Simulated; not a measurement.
# Bi8Te12Zn, a composed functional: a self-consistent calculation at fixed positions

Program: an electronic-structure code (development build), plane waves with its own PAW datasets. The cell is a crystal's, with a point defect. It was generated, and needn't be a real material.

## Input

Lengths are in Å, energies in eV and positions fractional. Keys for the starting density, mixing and convergence are left out.

```yaml
crystal:
  lattice:
    - [8.736781, 0.165857, 0.287162]
    - [-4.224754, 7.523712, -0.189716]
    - [-1.836925, 1.166327, 9.485364]
  atoms:
    - { symbol: Bi, position: [0.127188, 0.435013, 0.569367] }
    - { symbol: Bi, position: [0.114714, 0.948996, 0.54067] }
    - { symbol: Bi, position: [0.597135, 0.420533, 0.555238] }
    - { symbol: Bi, position: [0.581095, 0.905119, 0.56514] }
    - { symbol: Bi, position: [0.309593, 0.1964, 0.821133] }
    - { symbol: Bi, position: [0.306067, 0.697174, 0.80438] }
    - { symbol: Bi, position: [0.807796, 0.200952, 0.793087] }
    - { symbol: Bi, position: [0.785838, 0.702035, 0.767471] }
    - { symbol: Te, position: [0.198348, 0.309271, 0.138254] }
    - { symbol: Te, position: [0.208203, 0.80106, 0.173069] }
    - { symbol: Te, position: [0.685671, 0.297792, 0.187117] }
    - { symbol: Te, position: [0.670822, 0.813034, 0.161712] }
    - { symbol: Te, position: [0.37553, 0.078856, 0.416492] }
    - { symbol: Te, position: [0.415396, 0.617586, 0.396561] }
    - { symbol: Te, position: [0.887072, 0.087191, 0.378953] }
    - { symbol: Te, position: [0.845731, 0.5578, 0.401257] }
    - { symbol: Te, position: [0.039724, 0.039192, 0.988583] }
    - { symbol: Te, position: [0.009428, 0.502542, 0.991469] }
    - { symbol: Te, position: [0.51923, 0.972486, 0.007869] }
    - { symbol: Te, position: [0.477108, 0.477894, 0.012955] }
    - { symbol: Zn, position: [0.63487, 0.855414, 0.862793] }
kpoints:
  mp_grid: { grid: [3, 3, 2], shift: [0.5, 0.0, 0.5] }
magnetization:
  spin_polarized: false
scf:
  occupations: { method: fermi_dirac }
  lower_state_search: "off"
hamiltonian:
  pseudopotentials: { kind: paw }
  xc:
    exchange: { pbe: { weight: 1.0, kappa: 1.14, mu: 0.122 } }
    correlation: pbesol
basis:
  ecutwfc: 420
```

## Result

- Free energy: -184034.8973 eV per cell, -8763.5665 eV per atom (its zero depends on the PAW datasets)
- Energy extrapolated to zero smearing: -184034.7228 eV per cell
- Valence electrons: 324
- k-points at the start of the run: 9
- Spin: not polarised

Electrons near each atom are the smooth valence density's integral over a sphere (radii in Å: Bi 1.40, Te 1.40, Zn 1.40). The spheres may overlap, only waves up to 11 Å⁻¹ are summed, and the values aren't ionic charges.

| Atom | Electrons |
|---|---|
| Bi 1 | 12.76 |
| Bi 2 | 13.02 |
| Bi 3 | 12.99 |
| Bi 4 | 12.85 |
| Bi 5 | 12.85 |
| Bi 6 | 12.93 |
| Bi 7 | 12.87 |
| Bi 8 | 12.86 |
| Te 9 | 14.24 |
| Te 10 | 14.03 |
| Te 11 | 14.01 |
| Te 12 | 14.22 |
| Te 13 | 14.31 |
| Te 14 | 14.13 |
| Te 15 | 14.05 |
| Te 16 | 14.18 |
| Te 17 | 14.15 |
| Te 18 | 14.00 |
| Te 19 | 14.27 |
| Te 20 | 14.17 |
| Zn 21 | 11.73 |

Long-wave Fourier components of the smooth valence density, as its integral over the cell times exp(-iG·r), in electrons:

| h k l | d, Å | Re | Im |
|---|---|---|---|
| 0 0 1 | 9.548 | 13.7 | -5.87 |
| 1 0 0 | 7.676 | -20.4 | 2.16 |
| 0 1 0 | 7.550 | 7.72 | 6.37 |
| 1 -1 0 | 7.316 | 3.64 | 20.8 |
| 1 -1 -1 | 6.436 | 9.48 | 14.6 |
| 0 1 1 | 6.293 | -2.00 | 1.46 |
| 1 0 -1 | 6.238 | 1.63 | -4.63 |
| 1 0 1 | 5.756 | -4.07 | -5.40 |
| 0 1 -1 | 5.610 | 10.2 | -3.90 |
| 1 -1 1 | 5.333 | -7.56 | 22.4 |
| 0 0 2 | 4.774 | 35.6 | 9.22 |
| 1 1 0 | 4.457 | -9.53 | -17.2 |
| 1 -1 -2 | 4.405 | 11.0 | -4.69 |
| 2 -1 0 | 4.312 | -7.61 | -11.9 |

This state isn't known to be the ground state.
